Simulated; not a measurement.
# N2Bi2Ca6, PBE: a self-consistent calculation at fixed positions

Program: an electronic-structure code (development build), plane waves with its own PAW datasets. The cell is disordered. It was generated, and needn't be a real material.

## Input

Lengths are in Å, energies in eV and positions fractional. Keys for the starting density, mixing and convergence are left out.

```yaml
crystal:
  lattice:
    - [6.446817, -0.270505, -0.062633]
    - [0.593604, 6.610124, 0.662187]
    - [-0.950131, -0.138549, 5.470023]
  atoms:
    - { symbol: "N", position: [0.386277, 0.82934, 0.796417] }
    - { symbol: "N", position: [0.160767, 0.868866, 0.99091] }
    - { symbol: Bi, position: [0.005832, 0.138441, 0.48686] }
    - { symbol: Bi, position: [0.66862, 0.511232, 0.029127] }
    - { symbol: Ca, position: [0.772503, 0.900083, 0.806235] }
    - { symbol: Ca, position: [0.432086, 0.262405, 0.668099] }
    - { symbol: Ca, position: [0.455779, 0.685682, 0.407158] }
    - { symbol: Ca, position: [0.119977, 0.499037, 0.940344] }
    - { symbol: Ca, position: [0.969186, 0.704723, 0.395412] }
    - { symbol: Ca, position: [0.576055, 0.102719, 0.210367] }
kpoints:
  mp_grid: { grid: [3, 3, 4], shift: [0.0, 0.5, 0.5] }
magnetization:
  spin_polarized: false
scf:
  occupations: { method: fermi_dirac }
  lower_state_search: "off"
hamiltonian:
  pseudopotentials: { kind: paw }
  xc: pbe
basis:
  ecutwfc: 420
```

## Result

- Free energy: -36458.3687 eV per cell, -3645.8369 eV per atom (its zero depends on the PAW datasets)
- Energy extrapolated to zero smearing: -36458.2479 eV per cell
- Valence electrons: 100
- k-points at the start of the run: 18
- Spin: not polarised

Electrons near each atom are the smooth valence density's integral over a sphere (radii in Å: N 1.02, Bi 1.40, Ca 1.40). The spheres may overlap, only waves up to 11 Å⁻¹ are summed, and the values aren't ionic charges.

| Atom | Electrons |
|---|---|
| N 1 | 4.44 |
| N 2 | 4.44 |
| Bi 3 | 12.98 |
| Bi 4 | 13.11 |
| Ca 5 | 8.69 |
| Ca 6 | 8.65 |
| Ca 7 | 8.60 |
| Ca 8 | 8.54 |
| Ca 9 | 8.61 |
| Ca 10 | 8.64 |

Long-wave Fourier components of the smooth valence density, as its integral over the cell times exp(-iG·r), in electrons:

| h k l | d, Å | Re | Im |
|---|---|---|---|
| 0 1 0 | 6.647 | -0.32 | 5.94 |
| 1 0 0 | 6.337 | -2.11 | 6.04 |
| 0 0 1 | 5.451 | 0.80 | 1.71 |
| 1 1 0 | 4.725 | 3.51 | 2.21 |
| 1 0 -1 | 4.565 | -13.1 | 6.23 |
| 1 -1 0 | 4.460 | 4.78 | -0.94 |
| 0 1 1 | 4.362 | -11.5 | 9.20 |
| 0 1 -1 | 4.082 | -14.2 | 2.87 |
| 1 0 1 | 3.804 | -1.92 | 5.32 |
| 1 -1 -1 | 3.789 | -5.09 | -17.2 |
| 1 1 -1 | 3.738 | 0.62 | 5.93 |
| 1 1 1 | 3.424 | -7.72 | -3.00 |
| 0 2 0 | 3.324 | -0.68 | -9.81 |
| 1 -1 1 | 3.191 | -12.6 | -3.51 |

This state isn't known to be the ground state.
